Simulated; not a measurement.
# Bi2O4Br2Sr2, PBE0: a self-consistent calculation at fixed positions

Program: an electronic-structure code (development build), plane waves with its own PAW datasets. The cell matches entry 1533333 of the Crystallography Open Database, at 1.006 times its volume per atom.

## Input

Lengths are in Å, energies in eV and positions fractional. Keys for the starting density, mixing and convergence are left out.

```yaml
crystal:
  lattice:
    - [5.778463, 0.0, 0.0]
    - [2.889232, -6.424378, 0.0]
    - [0.0, 0.0, -5.656634]
  atoms:
    - { symbol: Bi, position: [0.0796, 0.8408, 0.75] }
    - { symbol: Bi, position: [0.9204, 0.1592, 0.25] }
    - { symbol: O, position: [0.247, 0.0, 0.0] }
    - { symbol: O, position: [0.753, 0.0, 0.5] }
    - { symbol: O, position: [0.753, 0.0, 0.0] }
    - { symbol: O, position: [0.247, 0.0, 0.5] }
    - { symbol: Br, position: [0.7456, 0.5088, 0.75] }
    - { symbol: Br, position: [0.2544, 0.4912, 0.25] }
    - { symbol: Sr, position: [0.3943, 0.2114, 0.75] }
    - { symbol: Sr, position: [0.6057, 0.7886, 0.25] }
kpoints:
  mp_grid: { grid: [2, 2, 2], shift: [0, 0, 0] }
magnetization:
  spin_polarized: false
scf:
  occupations: { method: fermi_dirac }
hamiltonian:
  pseudopotentials: { kind: paw }
  xc: pbe0
basis:
  ecutwfc: 420
```

## Result

The hybrid ran on the mesh above. Its free energy and density were then corrected to a 4×3×3 mesh, by adding the change that a PBE run showed between the two meshes.

- Free energy: -39735.9089 eV per cell, -3973.5909 eV per atom (its zero depends on the PAW datasets)
- Valence electrons: 88
- k-points at the start of the run: 6
- Spin: not polarised

Electrons near each atom are the smooth valence density's integral over a sphere (radii in Å: Bi 1.40, O 0.95, Br 1.40, Sr 1.40). The spheres may overlap, only waves up to 11 Å⁻¹ are summed, and the values aren't ionic charges.

| Atom | Electrons |
|---|---|
| Bi 1 | 12.69 |
| Bi 2 | 12.69 |
| O 3 | 5.69 |
| O 4 | 5.69 |
| O 5 | 5.69 |
| O 6 | 5.69 |
| Br 7 | 6.12 |
| Br 8 | 6.12 |
| Sr 9 | 8.08 |
| Sr 10 | 8.08 |

Long-wave Fourier components of the smooth valence density, as the integral over the cell of the density times exp(-iG·r), in electrons:

| h k l | d, Å | Re | Im |
|---|---|---|---|
| 0 1 0 | 6.424 | 28.9 | 0.00 |
| 1 0 0 | 5.270 | 8.89 | 0.00 |
| 1 1 0 | 5.270 | 8.89 | 0.00 |
| 0 1 1 | 4.245 | -5.51 | 0.00 |
| 0 1 -1 | 4.245 | 5.51 | 0.00 |
| 1 0 1 | 3.856 | 8.37 | 0.00 |
| 1 0 -1 | 3.856 | -8.37 | 0.00 |
| 1 1 1 | 3.856 | -8.37 | 0.00 |
| 1 1 -1 | 3.856 | 8.37 | 0.00 |
| 1 2 0 | 3.441 | 6.38 | 0.00 |
| 1 -1 0 | 3.441 | 6.38 | 0.00 |
| 0 2 0 | 3.212 | 9.43 | 0.00 |
| 1 2 1 | 2.940 | -29.2 | 0.00 |
| 1 2 -1 | 2.940 | 29.2 | 0.00 |

This state isn't known to be the ground state.
